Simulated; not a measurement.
# O16Pt8C, r2SCAN: a self-consistent calculation at fixed positions

Program: an electronic-structure code (development build), plane waves with its own PAW datasets. The cell is a crystal's, with a point defect. It was generated, and needn't be a real material.

## Input

Lengths are in Å, energies in eV and positions fractional. Keys for the starting density, mixing and convergence are left out.

```yaml
crystal:
  lattice:
    - [4.820325, 2.729784, -0.008163]
    - [-3.263384, 5.545883, 0.042187]
    - [-0.03926, 0.042704, 8.548523]
  atoms:
    - { symbol: O, position: [0.164699, 0.251791, 0.378262] }
    - { symbol: O, position: [0.169378, 0.746938, 0.372437] }
    - { symbol: O, position: [0.666546, 0.013281, 0.378821] }
    - { symbol: O, position: [0.666222, 0.502172, 0.363111] }
    - { symbol: O, position: [0.326979, 0.003945, 0.878511] }
    - { symbol: O, position: [0.348132, 0.501116, 0.877499] }
    - { symbol: O, position: [0.825306, 0.257164, 0.876346] }
    - { symbol: O, position: [0.832807, 0.74971, 0.869894] }
    - { symbol: O, position: [0.003565, 0.009649, 0.630749] }
    - { symbol: O, position: [0.002762, 0.497062, 0.629709] }
    - { symbol: O, position: [0.501049, 0.261374, 0.628912] }
    - { symbol: O, position: [0.508416, 0.744265, 0.630056] }
    - { symbol: O, position: [0.004218, 0.991327, 0.121743] }
    - { symbol: O, position: [0.000519, 0.502412, 0.12164] }
    - { symbol: O, position: [0.50731, 0.2545, 0.119898] }
    - { symbol: O, position: [0.498923, 0.745144, 0.124559] }
    - { symbol: Pt, position: [0.174794, 0.244697, 0.998002] }
    - { symbol: Pt, position: [0.17079, 0.751658, 0.009623] }
    - { symbol: Pt, position: [0.664053, 0.000838, 0.99985] }
    - { symbol: Pt, position: [0.678937, 0.500614, 0.998172] }
    - { symbol: Pt, position: [0.330998, 0.000433, 0.506978] }
    - { symbol: Pt, position: [0.332067, 0.489733, 0.501556] }
    - { symbol: Pt, position: [0.842106, 0.252246, 0.502731] }
    - { symbol: Pt, position: [0.836549, 0.758755, 0.494848] }
    - { symbol: C, position: [0.966538, 0.527234, 0.310073] }
kpoints:
  mp_grid: { grid: [3, 3, 2], shift: [0.5, 0.0, 0.0] }
magnetization:
  spin_polarized: false
scf:
  occupations: { method: fermi_dirac }
  lower_state_search: "off"
hamiltonian:
  pseudopotentials: { kind: paw }
  xc: r2scan
basis:
  ecutwfc: 500
```

## Result

- Free energy: -109603.3774 eV per cell, -4384.1351 eV per atom (its zero depends on the PAW datasets)
- Energy extrapolated to zero smearing: -109603.1961 eV per cell
- Valence electrons: 244
- k-points at the start of the run: 10
- Spin: not polarised

Electrons near each atom are the smooth valence density's integral over a sphere (radii in Å: O 0.95, Pt 1.40, C 1.06). The spheres may overlap, only waves up to 11 Å⁻¹ are summed, and the values aren't ionic charges.

| Atom | Electrons |
|---|---|
| O 1 | 5.58 |
| O 2 | 5.56 |
| O 3 | 5.54 |
| O 4 | 5.57 |
| O 5 | 5.54 |
| O 6 | 5.51 |
| O 7 | 5.54 |
| O 8 | 5.50 |
| O 9 | 5.52 |
| O 10 | 5.51 |
| O 11 | 5.53 |
| O 12 | 5.49 |
| O 13 | 5.56 |
| O 14 | 5.70 |
| O 15 | 5.56 |
| O 16 | 5.55 |
| Pt 17 | 16.92 |
| Pt 18 | 16.99 |
| Pt 19 | 16.88 |
| Pt 20 | 17.06 |
| Pt 21 | 16.87 |
| Pt 22 | 16.97 |
| Pt 23 | 16.98 |
| Pt 24 | 16.89 |
| C 25 | 3.46 |

Long-wave Fourier components of the smooth valence density, as the integral over the cell of the density times exp(-iG·r), in electrons:

| h k l | d, Å | Re | Im |
|---|---|---|---|
| 0 0 1 | 8.548 | -0.34 | -2.65 |
| 0 1 0 | 6.434 | -3.26 | -1.05 |
| 1 0 0 | 5.539 | 3.56 | 0.16 |
| 0 1 1 | 5.173 | 3.70 | 4.55 |
| 0 1 -1 | 5.108 | -1.72 | -1.65 |
| 1 0 -1 | 4.654 | -3.31 | 4.11 |
| 1 0 1 | 4.642 | -2.66 | -2.90 |
| 0 0 2 | 4.274 | 105 | -0.02 |
| 1 -1 0 | 4.232 | -1.04 | -2.88 |
| 1 1 0 | 4.163 | -2.73 | -0.79 |
| 1 -1 -1 | 3.809 | 0.41 | -6.41 |
| 1 -1 1 | 3.777 | -2.11 | 0.58 |
| 1 1 1 | 3.753 | 3.12 | 0.15 |
| 1 1 -1 | 3.734 | -0.09 | -2.71 |

This state isn't known to be the ground state.
